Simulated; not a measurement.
# Sn2Ta, r2SCAN: a self-consistent calculation at fixed positions

Program: an electronic-structure code (development build), plane waves with its own PAW datasets. The cell is a known structure type with other elements put in, at an estimated volume. It was generated, and needn't be a real material.

## Input

Lengths are in Å, energies in eV and positions fractional. Keys for the starting density, mixing and convergence are left out.

```yaml
crystal:
  lattice:
    - [3.991605, 0.0, 0.0]
    - [-1.995803, 3.456832, 0.0]
    - [0.0, 0.0, 4.559918]
  atoms:
    - { symbol: Sn, position: [0.3333, 0.6667, 0.5] }
    - { symbol: Sn, position: [0.6666, 0.3333, 0.5] }
    - { symbol: Ta, position: [0.0, 0.0, 0.0] }
kpoints:
  mp_grid: { grid: [5, 5, 4], shift: [0.0, 0.0, 0.5] }
magnetization:
  spin_polarized: false
scf:
  occupations: { method: fermi_dirac }
  lower_state_search: "off"
hamiltonian:
  pseudopotentials: { kind: paw }
  xc: r2scan
basis:
  ecutwfc: 500
```

## Result

- Free energy: -22013.1635 eV per cell, -7337.7212 eV per atom (its zero depends on the PAW datasets)
- Energy extrapolated to zero smearing: -22013.1148 eV per cell
- Valence electrons: 41
- k-points at the start of the run: 18
- Spin: not polarised

Electrons near each atom are the smooth valence density's integral over a sphere (radii in Å: Sn 1.40, Ta 1.40). The spheres may overlap, only waves up to 11 Å⁻¹ are summed, and the values aren't ionic charges.

| Atom | Electrons |
|---|---|
| Sn 1 | 13.10 |
| Sn 2 | 13.10 |
| Ta 3 | 10.91 |

Long-wave Fourier components of the smooth valence density, as its integral over the cell times exp(-iG·r), in electrons:

| h k l | d, Å | Re | Im |
|---|---|---|---|
| 0 0 1 | 4.560 | -12.1 | 0.00 |
| 0 1 0 | 3.457 | -1.52 | 0.00 |
| 1 0 0 | 3.457 | -1.53 | 0.00 |
| 1 -1 0 | 3.457 | -1.53 | 0.00 |
| 0 1 1 | 2.755 | 13.4 | 0.00 |
| 0 1 -1 | 2.755 | 13.4 | 0.00 |
| 1 0 1 | 2.755 | 13.4 | 0.00 |
| 1 0 -1 | 2.755 | 13.4 | 0.00 |
| 1 -1 1 | 2.755 | 13.4 | 0.00 |
| 1 -1 -1 | 2.755 | 13.4 | 0.00 |
| 0 0 2 | 2.280 | 16.6 | 0.00 |
| 1 -2 0 | 1.996 | 13.9 | 0.00 |
| 1 1 0 | 1.996 | 13.9 | 0.00 |
| 2 -1 0 | 1.996 | 13.9 | 0.01 |

This state isn't known to be the ground state.
